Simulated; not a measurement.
# S4C4Pb2N4, a composed functional: a self-consistent calculation at fixed positions

Program: an electronic-structure code (development build), plane waves with its own PAW datasets. The cell is strained, with displaced atoms. It was generated, and needn't be a real material.

## Input

Lengths are in Å, energies in eV and positions fractional. Keys for the starting density, mixing and convergence are left out.

```yaml
crystal:
  lattice:
    - [4.834672, 3.281579, 0.013543]
    - [4.824531, -3.266608, 0.003289]
    - [0.32685, -0.012392, -8.228441]
  atoms:
    - { symbol: S, position: [0.250989, 0.353846, 0.839211] }
    - { symbol: S, position: [0.660215, 0.766476, 0.653729] }
    - { symbol: S, position: [0.777345, 0.631452, 0.170394] }
    - { symbol: S, position: [0.350964, 0.215769, 0.330566] }
    - { symbol: C, position: [0.513683, 0.258126, 0.888856] }
    - { symbol: C, position: [0.787017, 0.46257, 0.597018] }
    - { symbol: C, position: [0.489738, 0.733919, 0.097345] }
    - { symbol: C, position: [0.249795, 0.500276, 0.399785] }
    - { symbol: Pb, position: [0.092947, 0.880041, 0.745423] }
    - { symbol: Pb, position: [0.871975, 0.13454, 0.250301] }
    - { symbol: "N", position: [0.720674, 0.174305, 0.928852] }
    - { symbol: "N", position: [0.843298, 0.268885, 0.546016] }
    - { symbol: "N", position: [0.282162, 0.841222, 0.063379] }
    - { symbol: "N", position: [0.169966, 0.717299, 0.441961] }
kpoints:
  mp_grid: { grid: [4, 4, 3], shift: [0.0, 0.0, 0.0] }
magnetization:
  spin_polarized: false
scf:
  occupations: { method: fermi_dirac, width: 0.0498 }
  lower_state_search: "off"
hamiltonian:
  pseudopotentials: { kind: paw }
  xc: { exchange: r2scan, correlation: pbesol }
basis:
  ecutwfc: 500
```

## Result

- Free energy: -30057.0964 eV per cell, -2146.9355 eV per atom (its zero depends on the PAW datasets)
- Energy extrapolated to zero smearing: -30057.0964 eV per cell
- Valence electrons: 88
- k-points at the start of the run: 26
- Spin: not polarised

Electrons near each atom are the smooth valence density's integral over a sphere (radii in Å: S 1.32, C 1.06, Pb 1.40, N 1.02). The spheres may overlap, only waves up to 11 Å⁻¹ are summed, and the values aren't ionic charges.

| Atom | Electrons |
|---|---|
| S 1 | 5.99 |
| S 2 | 5.52 |
| S 3 | 5.61 |
| S 4 | 5.64 |
| C 5 | 5.10 |
| C 6 | 4.83 |
| C 7 | 4.75 |
| C 8 | 4.59 |
| Pb 9 | 11.73 |
| Pb 10 | 11.75 |
| N 11 | 5.35 |
| N 12 | 5.43 |
| N 13 | 5.31 |
| N 14 | 5.19 |

Long-wave Fourier components of the smooth valence density, as the integral over the cell of the density times exp(-iG·r), in electrons:

| h k l | d, Å | Re | Im |
|---|---|---|---|
| 0 0 1 | 8.229 | -1.05 | -0.40 |
| 1 0 0 | 5.427 | 9.55 | 1.80 |
| 0 1 0 | 5.411 | 7.02 | -1.90 |
| 1 1 0 | 4.826 | 19.9 | 1.15 |
| 0 1 1 | 4.571 | -0.26 | 0.66 |
| 1 0 1 | 4.570 | -3.65 | 0.82 |
| 1 0 -1 | 4.492 | -13.0 | -1.54 |
| 0 1 -1 | 4.472 | 12.1 | -1.02 |
| 1 1 1 | 4.234 | -3.11 | 0.41 |
| 0 0 2 | 4.114 | -10.8 | 0.39 |
| 1 1 -1 | 4.096 | 4.28 | -0.39 |
| 0 1 2 | 3.313 | 4.25 | 0.48 |
| 1 0 2 | 3.309 | 1.82 | -2.79 |
| 1 -1 0 | 3.274 | -4.71 | -0.21 |

This state isn't known to be the ground state.
